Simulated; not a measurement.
# NaLuSe2, r2SCAN: a self-consistent calculation at fixed positions

Program: an electronic-structure code (development build), plane waves with its own PAW datasets. The cell is a known structure type with other elements put in, then strained and with its atoms displaced. It was generated, and needn't be a real material.

## Input

Lengths are in Å, energies in eV and positions fractional. Keys for the starting density, mixing and convergence are left out.

```yaml
crystal:
  lattice:
    - [1.868503, 3.382295, 0.072518]
    - [-2.023306, 3.47167, 0.01998]
    - [0.146557, -2.188135, 7.095648]
  atoms:
    - { symbol: Na, position: [0.487621, 0.509321, 0.503182] }
    - { symbol: Lu, position: [0.98935, 0.999834, 0.993689] }
    - { symbol: Se, position: [0.280649, 0.284305, 0.803972] }
    - { symbol: Se, position: [0.717955, 0.72658, 0.194829] }
kpoints:
  mp_grid: { grid: [6, 5, 3], shift: [0.5, 0.0, 0.0] }
magnetization:
  spin_polarized: false
scf:
  occupations: { method: fermi_dirac, width: 0.0198 }
  lower_state_search: "off"
hamiltonian:
  pseudopotentials: { kind: paw }
  xc: r2scan
basis:
  ecutwfc: 500
```

## Result

- Free energy: -27195.6420 eV per cell, -6798.9105 eV per atom (its zero depends on the PAW datasets)
- Energy extrapolated to zero smearing: -27195.6420 eV per cell
- Valence electrons: 66
- k-points at the start of the run: 45
- Spin: not polarised

Electrons near each atom are the smooth valence density's integral over a sphere (radii in Å: Na 1.40, Lu 1.40, Se 1.40). The spheres may overlap, only waves up to 11 Å⁻¹ are summed, and the values aren't ionic charges.

| Atom | Electrons |
|---|---|
| Na 1 | 8.19 |
| Lu 2 | 23.07 |
| Se 3 | 15.35 |
| Se 4 | 15.29 |

Long-wave Fourier components of the smooth valence density, as its integral over the cell times exp(-iG·r), in electrons:

| h k l | d, Å | Re | Im |
|---|---|---|---|
| 0 0 1 | 7.122 | 24.7 | 1.09 |
| 0 0 2 | 3.561 | 6.94 | 1.06 |
| 0 1 0 | 3.400 | 7.14 | 0.57 |
| 1 1 -1 | 3.365 | 12.2 | 0.22 |
| 1 0 0 | 3.295 | 6.59 | 0.65 |
| 0 1 -1 | 3.293 | 1.96 | -0.09 |
| 1 1 0 | 3.287 | 3.29 | 2.01 |
| 1 0 -1 | 3.134 | 2.02 | 1.14 |
| 0 1 1 | 2.884 | 41.8 | -0.40 |
| 1 0 1 | 2.865 | 41.4 | 2.30 |
| 1 1 -2 | 2.846 | 43.3 | -0.56 |
| 1 1 1 | 2.709 | -3.79 | 2.09 |
| 0 1 -2 | 2.698 | -0.14 | -0.72 |
| 1 0 -2 | 2.574 | 0.21 | -0.89 |

This state isn't known to be the ground state.
